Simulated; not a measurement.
# Cl7Mg2Rh3, PBE: a self-consistent calculation at fixed positions

Program: an electronic-structure code (development build), plane waves with its own PAW datasets. The cell is a known structure type with other elements put in, then strained and with its atoms displaced. It was generated, and needn't be a real material.

## Input

Lengths are in Å, energies in eV and positions fractional. Keys for the starting density, mixing and convergence are left out.

```yaml
crystal:
  lattice:
    - [-0.05024, 4.54436, 0.02069]
    - [4.530276, -0.05024, 0.027988]
    - [2.167138, 2.193184, -12.124255]
  atoms:
    - { symbol: Cl, position: [0.497751, 0.50439, 0.998667] }
    - { symbol: Cl, position: [0.642504, 0.066068, 0.798379] }
    - { symbol: Cl, position: [0.091211, 0.611368, 0.803903] }
    - { symbol: Cl, position: [0.372649, 0.848223, 0.203846] }
    - { symbol: Cl, position: [0.911625, 0.38855, 0.19275] }
    - { symbol: Mg, position: [0.352396, 0.400437, 0.194536] }
    - { symbol: Mg, position: [0.586423, 0.575944, 0.786299] }
    - { symbol: Rh, position: [0.194663, 0.190827, 0.6237] }
    - { symbol: Rh, position: [0.849116, 0.822021, 0.39716] }
    - { symbol: Cl, position: [0.309595, 0.297338, 0.38736] }
    - { symbol: Cl, position: [0.738041, 0.709862, 0.606953] }
    - { symbol: Rh, position: [0.991276, 0.99939, 0.996056] }
kpoints:
  mp_grid: { grid: [4, 4, 2], shift: [0.5, 0.5, 0.5] }
magnetization:
  spin_polarized: false
scf:
  occupations: { method: fermi_dirac }
  lower_state_search: "off"
hamiltonian:
  pseudopotentials: { kind: paw }
  xc: pbe
basis:
  ecutwfc: 420
```

## Result

- Free energy: -30611.9528 eV per cell, -2550.9961 eV per atom (its zero depends on the PAW datasets)
- Energy extrapolated to zero smearing: -30611.4676 eV per cell
- Valence electrons: 120
- k-points at the start of the run: 16
- Spin: not polarised

Electrons near each atom are the smooth valence density's integral over a sphere (radii in Å: Cl 1.28, Mg 1.40, Rh 1.40). The spheres may overlap, only waves up to 11 Å⁻¹ are summed, and the values aren't ionic charges.

| Atom | Electrons |
|---|---|
| Cl 1 | 6.23 |
| Cl 2 | 6.33 |
| Cl 3 | 6.33 |
| Cl 4 | 6.37 |
| Cl 5 | 6.39 |
| Mg 6 | 10.06 |
| Mg 7 | 9.69 |
| Rh 8 | 15.60 |
| Rh 9 | 15.60 |
| Cl 10 | 6.17 |
| Cl 11 | 6.24 |
| Rh 12 | 15.54 |

Long-wave Fourier components of the smooth valence density, as its integral over the cell times exp(-iG·r), in electrons:

| h k l | d, Å | Re | Im |
|---|---|---|---|
| 0 0 1 | 12.148 | 1.97 | 2.22 |
| 0 0 2 | 6.074 | -6.22 | -1.53 |
| 1 0 0 | 4.473 | 8.61 | -2.88 |
| 0 1 0 | 4.462 | 2.30 | 0.89 |
| 1 0 1 | 4.459 | -5.04 | -2.64 |
| 0 1 1 | 4.443 | -0.55 | 0.22 |
| 0 0 3 | 4.049 | 8.14 | -3.65 |
| 1 0 -1 | 3.978 | 1.37 | 1.57 |
| 0 1 -1 | 3.974 | -3.41 | -1.98 |
| 1 0 2 | 3.947 | -1.17 | 6.82 |
| 0 1 2 | 3.932 | 0.75 | 5.19 |
| 1 0 -2 | 3.334 | 35.8 | 2.51 |
| 0 1 -2 | 3.334 | 36.9 | -1.01 |
| 1 0 3 | 3.304 | 35.0 | -0.76 |

This state isn't known to be the ground state.
